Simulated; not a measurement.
# Sn4Ga2Nb10, PBE: a self-consistent calculation at fixed positions

Program: an electronic-structure code (development build), plane waves with its own PAW datasets. The cell is strained, with displaced atoms. It was generated, and needn't be a real material.

## Input

Lengths are in Å, energies in eV and positions fractional. Keys for the starting density, mixing and convergence are left out.

```yaml
crystal:
  lattice:
    - [0.057241, -0.018912, 5.314686]
    - [5.291642, -5.27854, 2.735202]
    - [5.221828, 5.265967, -2.618155]
  atoms:
    - { symbol: Sn, position: [0.663735, 0.496753, 0.833912] }
    - { symbol: Sn, position: [0.171947, 0.163518, 0.502457] }
    - { symbol: Sn, position: [0.339266, 0.500084, 0.168803] }
    - { symbol: Sn, position: [0.837408, 0.830371, 0.499912] }
    - { symbol: Ga, position: [0.248302, 0.997302, 0.994484] }
    - { symbol: Ga, position: [0.744857, 0.005324, 0.002108] }
    - { symbol: Nb, position: [0.750987, 0.503158, 0.504928] }
    - { symbol: Nb, position: [0.26556, 0.501755, 0.508137] }
    - { symbol: Nb, position: [0.216705, 0.84967, 0.296007] }
    - { symbol: Nb, position: [0.072701, 0.710524, 0.852448] }
    - { symbol: Nb, position: [0.776789, 0.152904, 0.707112] }
    - { symbol: Nb, position: [0.938442, 0.294512, 0.157367] }
    - { symbol: Nb, position: [0.274243, 0.297269, 0.856212] }
    - { symbol: Nb, position: [0.425345, 0.844002, 0.70221] }
    - { symbol: Nb, position: [0.712428, 0.708285, 0.139154] }
    - { symbol: Nb, position: [0.573474, 0.152287, 0.29017] }
kpoints:
  mp_grid: { grid: [4, 3, 3], shift: [0.5, 0.5, 0.5] }
magnetization:
  spin_polarized: false
scf:
  occupations: { method: methfessel_paxton, width: 0.08 }
  lower_state_search: "off"
hamiltonian:
  pseudopotentials: { kind: paw }
  xc: pbe
basis:
  ecutwfc: 420
```

## Result

- Free energy: -77189.1397 eV per cell, -4824.3212 eV per atom (its zero depends on the PAW datasets)
- Energy extrapolated to zero smearing: -77189.1390 eV per cell
- Valence electrons: 212
- k-points at the start of the run: 18
- Spin: not polarised

Electrons near each atom are the smooth valence density's integral over a sphere (radii in Å: Sn 1.40, Ga 1.40, Nb 1.40). The spheres may overlap, only waves up to 11 Å⁻¹ are summed, and the values aren't ionic charges.

| Atom | Electrons |
|---|---|
| Sn 1 | 12.72 |
| Sn 2 | 12.65 |
| Sn 3 | 12.68 |
| Sn 4 | 12.66 |
| Ga 5 | 12.48 |
| Ga 6 | 12.47 |
| Nb 7 | 11.50 |
| Nb 8 | 11.52 |
| Nb 9 | 11.29 |
| Nb 10 | 11.30 |
| Nb 11 | 11.29 |
| Nb 12 | 11.28 |
| Nb 13 | 11.30 |
| Nb 14 | 11.31 |
| Nb 15 | 11.29 |
| Nb 16 | 11.30 |

Long-wave Fourier components of the smooth valence density, as its integral over the cell times exp(-iG·r), in electrons:

| h k l | d, Å | Re | Im |
|---|---|---|---|
| 0 1 0 | 7.446 | 2.55 | 0.40 |
| 0 0 1 | 7.429 | 3.56 | 1.01 |
| 0 1 -1 | 5.263 | 8.23 | 0.19 |
| 0 1 1 | 5.256 | 6.73 | -1.33 |
| 1 1 0 | 4.785 | 2.61 | -0.34 |
| 1 1 -1 | 4.757 | -1.76 | -0.28 |
| 1 0 0 | 4.730 | -1.50 | -0.95 |
| 1 0 -1 | 4.701 | -0.36 | 0.34 |
| 0 2 0 | 3.723 | 6.43 | 0.06 |
| 0 0 2 | 3.715 | 8.83 | -1.23 |
| 1 2 0 | 3.564 | -7.75 | 1.32 |
| 1 2 -1 | 3.554 | 8.26 | 0.51 |
| 1 1 1 | 3.549 | 7.33 | 0.78 |
| 1 0 1 | 3.527 | -7.70 | 0.40 |

This state isn't known to be the ground state.
